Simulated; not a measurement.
# ZrRu3Al2, PBE: a self-consistent calculation at fixed positions

Program: an electronic-structure code (development build), plane waves with its own PAW datasets. The cell is a known structure type with other elements put in, then strained and with its atoms displaced. It was generated, and needn't be a real material.

## Input

Lengths are in Å, energies in eV and positions fractional. Keys for the starting density, mixing and convergence are left out.

```yaml
crystal:
  lattice:
    - [5.450031, -0.0568, -0.065606]
    - [-2.774206, 4.863558, -0.042223]
    - [-0.035937, -0.047455, 3.030417]
  atoms:
    - { symbol: Zr, position: [0.993936, 0.998793, 0.954592] }
    - { symbol: Ru, position: [0.49272, 0.012403, 0.524086] }
    - { symbol: Ru, position: [0.508437, 0.508716, 0.505601] }
    - { symbol: Ru, position: [0.997675, 0.496932, 0.489939] }
    - { symbol: Al, position: [0.327653, 0.681349, 0.99528] }
    - { symbol: Al, position: [0.636806, 0.327833, 0.985117] }
kpoints:
  mp_grid: { grid: [4, 4, 6], shift: [0.5, 0.0, 0.0] }
magnetization:
  spin_polarized: false
scf:
  occupations: { method: fermi_dirac }
  lower_state_search: "off"
hamiltonian:
  pseudopotentials: { kind: paw }
  xc: pbe
basis:
  ecutwfc: 420
```

## Result

- Free energy: -22891.6290 eV per cell, -3815.2715 eV per atom (its zero depends on the PAW datasets)
- Energy extrapolated to zero smearing: -22891.5605 eV per cell
- Valence electrons: 66
- k-points at the start of the run: 48
- Spin: not polarised

Electrons near each atom are the smooth valence density's integral over a sphere (radii in Å: Zr 1.40, Ru 1.40, Al 1.40). The spheres may overlap, only waves up to 11 Å⁻¹ are summed, and the values aren't ionic charges.

| Atom | Electrons |
|---|---|
| Zr 1 | 9.95 |
| Ru 2 | 15.99 |
| Ru 3 | 15.94 |
| Ru 4 | 15.87 |
| Al 5 | 4.33 |
| Al 6 | 4.79 |

Long-wave Fourier components of the smooth valence density, as its integral over the cell times exp(-iG·r), in electrons:

| h k l | d, Å | Re | Im |
|---|---|---|---|
| 0 1 0 | 4.833 | -5.76 | -0.45 |
| 1 -1 0 | 4.790 | -5.77 | -1.50 |
| 1 0 0 | 4.704 | -6.05 | 0.41 |
| 0 0 1 | 3.029 | -22.3 | 3.02 |
| 1 -2 0 | 2.799 | -2.68 | -2.27 |
| 1 1 0 | 2.748 | -2.95 | -0.63 |
| 2 -1 0 | 2.724 | -3.05 | 2.46 |
| 0 1 -1 | 2.603 | 12.8 | -2.48 |
| 1 0 -1 | 2.590 | 12.6 | 0.72 |
| 1 -1 -1 | 2.567 | 12.3 | 0.17 |
| 1 -1 1 | 2.553 | 12.5 | 1.95 |
| 0 1 1 | 2.531 | 12.6 | 3.14 |
| 1 0 1 | 2.505 | 12.1 | -0.78 |
| 0 2 0 | 2.416 | 27.0 | -1.66 |

This state isn't known to be the ground state.
